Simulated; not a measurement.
# Ta2O6Ag2, a composed functional: a self-consistent calculation at fixed positions

Program: an electronic-structure code (development build), plane waves with its own PAW datasets. The cell is strained, with displaced atoms. It was generated, and needn't be a real material.

## Input

Lengths are in Å, energies in eV and positions fractional. Keys for the starting density, mixing and convergence are left out.

```yaml
crystal:
  lattice:
    - [5.548364, -0.035389, -0.004712]
    - [-2.80483, 4.764045, -0.041516]
    - [0.016535, -3.206127, 4.613082]
  atoms:
    - { symbol: Ta, position: [0.029044, 0.046319, 0.021434] }
    - { symbol: Ta, position: [0.500718, 0.986358, 0.48121] }
    - { symbol: O, position: [0.806868, 0.533791, 0.777201] }
    - { symbol: O, position: [0.255511, 0.074888, 0.769781] }
    - { symbol: O, position: [0.686274, 0.923134, 0.732911] }
    - { symbol: O, position: [0.742741, 0.943106, 0.265435] }
    - { symbol: O, position: [0.192739, 0.500647, 0.255032] }
    - { symbol: O, position: [0.290782, 0.040234, 0.256297] }
    - { symbol: Ag, position: [0.254753, 0.525157, 0.763402] }
    - { symbol: Ag, position: [0.733285, 0.477707, 0.23484] }
kpoints:
  mp_grid: { grid: [2, 3, 2], shift: [0, 0, 0] }
magnetization:
  spin_polarized: false
scf:
  occupations: { method: fermi_dirac }
hamiltonian:
  pseudopotentials: { kind: paw }
  xc:
    exchange: pbe
    correlation: pbe
    exx: { coeff: 0.217, omega: 0.11 }
basis:
  ecutwfc: 420
```

## Result

The hybrid ran on the mesh above. Its free energy and density were then corrected to a 4×5×4 mesh, by adding the change that a PBE run showed between the two meshes.

- Free energy: -38460.2250 eV per cell, -3846.0225 eV per atom (its zero depends on the PAW datasets)
- Valence electrons: 100
- k-points at the start of the run: 8
- Spin: not polarised

Electrons near each atom are the smooth valence density's integral over a sphere (radii in Å: Ta 1.40, O 0.95, Ag 1.40). The spheres may overlap, only waves up to 11 Å⁻¹ are summed, and the values aren't ionic charges.

| Atom | Electrons |
|---|---|
| Ta 1 | 12.05 |
| Ta 2 | 11.93 |
| O 3 | 5.75 |
| O 4 | 5.80 |
| O 5 | 5.76 |
| O 6 | 5.85 |
| O 7 | 5.97 |
| O 8 | 5.82 |
| Ag 9 | 17.89 |
| Ag 10 | 17.87 |

Long-wave Fourier components of the smooth valence density, as its integral over the cell times exp(-iG·r), in electrons:

| h k l | d, Å | Re | Im |
|---|---|---|---|
| 0 0 1 | 4.583 | 2.92 | -2.23 |
| 1 -1 0 | 4.535 | -0.89 | 1.52 |
| 0 1 -1 | 4.511 | 1.06 | -1.06 |
| 1 0 0 | 4.486 | -2.37 | -1.83 |
| 1 -1 1 | 3.959 | -4.14 | -1.85 |
| 1 0 -1 | 3.935 | -3.75 | -2.23 |
| 0 1 0 | 3.872 | -4.60 | 0.32 |
| 0 1 -2 | 2.808 | 28.2 | -2.46 |
| 1 -1 -1 | 2.788 | 27.4 | -2.70 |
| 2 -1 0 | 2.774 | 26.1 | 0.95 |
| 1 0 1 | 2.773 | 27.8 | -1.07 |
| 1 -2 1 | 2.764 | 24.7 | 2.69 |
| 1 1 -1 | 2.733 | 25.9 | -0.97 |
| 1 -1 2 | 2.396 | -0.84 | -1.46 |

This state isn't known to be the ground state.
